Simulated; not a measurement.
# Lu2Ni10, r2SCAN: a self-consistent calculation at fixed positions

Program: an electronic-structure code (development build), plane waves with its own PAW datasets. The cell is a slab in vacuum. It was generated, and needn't be a real material.

## Input

Lengths are in Å, energies in eV and positions fractional. Keys for the starting density, mixing and convergence are left out.

```yaml
crystal:
  lattice:
    - [4.821768, 0.0, 0.0]
    - [2.492309, 5.861773, 0.0]
    - [0.0, 0.0, 15.078016]
  atoms:
    - { symbol: Lu, position: [0.036472, 0.916767, 0.031457] }
    - { symbol: Lu, position: [0.240968, 0.417001, 0.220607] }
    - { symbol: Ni, position: [0.98571, 0.480594, 0.020537] }
    - { symbol: Ni, position: [0.256988, 0.964295, 0.221832] }
    - { symbol: Ni, position: [0.510689, 0.412274, 0.020457] }
    - { symbol: Ni, position: [0.795723, 0.920395, 0.221935] }
    - { symbol: Ni, position: [0.597118, 0.678183, 0.134273] }
    - { symbol: Ni, position: [0.884767, 0.197306, 0.315236] }
    - { symbol: Ni, position: [0.498927, 0.088902, 0.088309] }
    - { symbol: Ni, position: [0.708031, 0.62786, 0.275988] }
    - { symbol: Ni, position: [0.841844, 0.2827, 0.1681] }
    - { symbol: Ni, position: [0.112289, 0.766785, 0.348995] }
kpoints:
  mp_grid: { grid: [4, 3, 1], shift: [0.5, 0.5, 0.0] }
magnetization:
  spin_polarized: false
scf:
  occupations: { method: fermi_dirac, width: 0.1116 }
  lower_state_search: "off"
hamiltonian:
  pseudopotentials: { kind: paw }
  xc: r2scan
basis:
  ecutwfc: 500
```

## Result

- Free energy: -87933.5832 eV per cell, -7327.7986 eV per atom (its zero depends on the PAW datasets)
- Energy extrapolated to zero smearing: -87933.1792 eV per cell
- Valence electrons: 230
- k-points at the start of the run: 6
- Spin: not polarised

Electrons near each atom are the smooth valence density's integral over a sphere (radii in Å: Lu 1.40, Ni 1.38). The spheres may overlap, only waves up to 11 Å⁻¹ are summed, and the values aren't ionic charges.

| Atom | Electrons |
|---|---|
| Lu 1 | 22.76 |
| Lu 2 | 22.96 |
| Ni 3 | 17.38 |
| Ni 4 | 17.90 |
| Ni 5 | 17.50 |
| Ni 6 | 17.92 |
| Ni 7 | 17.88 |
| Ni 8 | 17.54 |
| Ni 9 | 17.71 |
| Ni 10 | 17.84 |
| Ni 11 | 17.93 |
| Ni 12 | 17.30 |

Long-wave Fourier components of the smooth valence density, as its integral over the cell times exp(-iG·r), in electrons:

| h k l | d, Å | Re | Im |
|---|---|---|---|
| 0 0 1 | 15.078 | 85.4 | -155 |
| 0 0 2 | 7.539 | -36.0 | -50.8 |
| 0 1 0 | 5.862 | -0.98 | 3.51 |
| 0 1 1 | 5.463 | -1.00 | -16.0 |
| 0 1 -1 | 5.463 | -10.3 | -5.22 |
| 0 0 3 | 5.026 | 27.3 | 11.9 |
| 0 1 2 | 4.628 | -20.4 | -8.05 |
| 0 1 -2 | 4.628 | 5.11 | -0.38 |
| 1 1 0 | 4.481 | 18.4 | -1.75 |
| 1 0 0 | 4.437 | 24.2 | 14.2 |
| 1 1 1 | 4.295 | -12.8 | -3.55 |
| 1 1 -1 | 4.295 | 7.27 | 9.86 |
| 1 0 1 | 4.257 | 4.62 | -9.05 |
| 1 0 -1 | 4.257 | -21.3 | 20.4 |

This state isn't known to be the ground state.
